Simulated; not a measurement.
# Cr2O2S4Nd2, a composed functional: a self-consistent calculation at fixed positions

Program: an electronic-structure code (development build), plane waves with its own PAW datasets. The cell matches entry 1530999 of the Crystallography Open Database, at 1.013 times its volume per atom.

## Input

Lengths are in Å, energies in eV and positions fractional. Keys for the starting density, mixing and convergence are left out.

```yaml
crystal:
  lattice:
    - [0.0, 0.0, 3.685352]
    - [0.027655, -7.922955, 0.0]
    - [5.738907, 0.0, 1.842676]
  atoms:
    - { symbol: Cr, position: [0.5, 0.5, 0.0] }
    - { symbol: Cr, position: [0.0, 0.0, 0.0] }
    - { symbol: O, position: [0.834, 0.939, 0.332] }
    - { symbol: O, position: [0.166, 0.061, 0.668] }
    - { symbol: S, position: [0.5444, 0.8014, 0.9112] }
    - { symbol: S, position: [0.4556, 0.1986, 0.0888] }
    - { symbol: Nd, position: [0.26579, 0.79306, 0.46842] }
    - { symbol: Nd, position: [0.73421, 0.20694, 0.53158] }
    - { symbol: S, position: [0.8634, 0.5303, 0.2732] }
    - { symbol: S, position: [0.1366, 0.4697, 0.7268] }
kpoints:
  mp_grid: { grid: [5, 3, 3], shift: [0.0, 0.5, 0.5] }
magnetization:
  spin_polarized: false
scf:
  occupations: { method: fermi_dirac }
  lower_state_search: "off"
hamiltonian:
  pseudopotentials: { kind: paw }
  xc:
    exchange: { pbe: { weight: 1.0, kappa: 0.461, mu: 0.1107 } }
    correlation: pbe
basis:
  ecutwfc: 420
```

## Result

- Free energy: -25724.9275 eV per cell, -2572.4928 eV per atom (its zero depends on the PAW datasets)
- Energy extrapolated to zero smearing: -25724.2098 eV per cell
- Valence electrons: 92
- k-points at the start of the run: 23
- Spin: not polarised

Electrons near each atom are the smooth valence density's integral over a sphere (radii in Å: Cr 1.40, O 0.95, S 1.32, Nd 1.40). The spheres may overlap, only waves up to 11 Å⁻¹ are summed, and the values aren't ionic charges.

| Atom | Electrons |
|---|---|
| Cr 1 | 13.40 |
| Cr 2 | 13.62 |
| O 3 | 5.66 |
| O 4 | 5.66 |
| S 5 | 5.32 |
| S 6 | 5.32 |
| Nd 7 | 11.54 |
| Nd 8 | 11.54 |
| S 9 | 5.32 |
| S 10 | 5.32 |

Long-wave Fourier components of the smooth valence density, as its integral over the cell times exp(-iG·r), in electrons:

| h k l | d, Å | Re | Im |
|---|---|---|---|
| 0 1 0 | 7.923 | 10.1 | 0.00 |
| 0 0 1 | 5.739 | 4.38 | 0.00 |
| 0 1 1 | 4.655 | -1.98 | 0.00 |
| 0 1 -1 | 4.640 | -11.0 | 0.00 |
| 0 2 0 | 3.962 | 15.1 | 0.00 |
| 1 0 0 | 3.509 | 1.37 | 0.00 |
| 1 0 1 | 3.509 | 1.37 | 0.00 |
| 0 2 1 | 3.265 | 26.5 | 0.00 |
| 0 2 -1 | 3.255 | 20.5 | 0.00 |
| 1 1 1 | 3.210 | 9.68 | 0.00 |
| 1 -1 0 | 3.210 | 9.68 | 0.00 |
| 1 1 0 | 3.207 | 26.0 | 0.00 |
| 1 -1 1 | 3.207 | 26.0 | 0.00 |
| 0 0 2 | 2.869 | 22.6 | 0.00 |

This state isn't known to be the ground state.
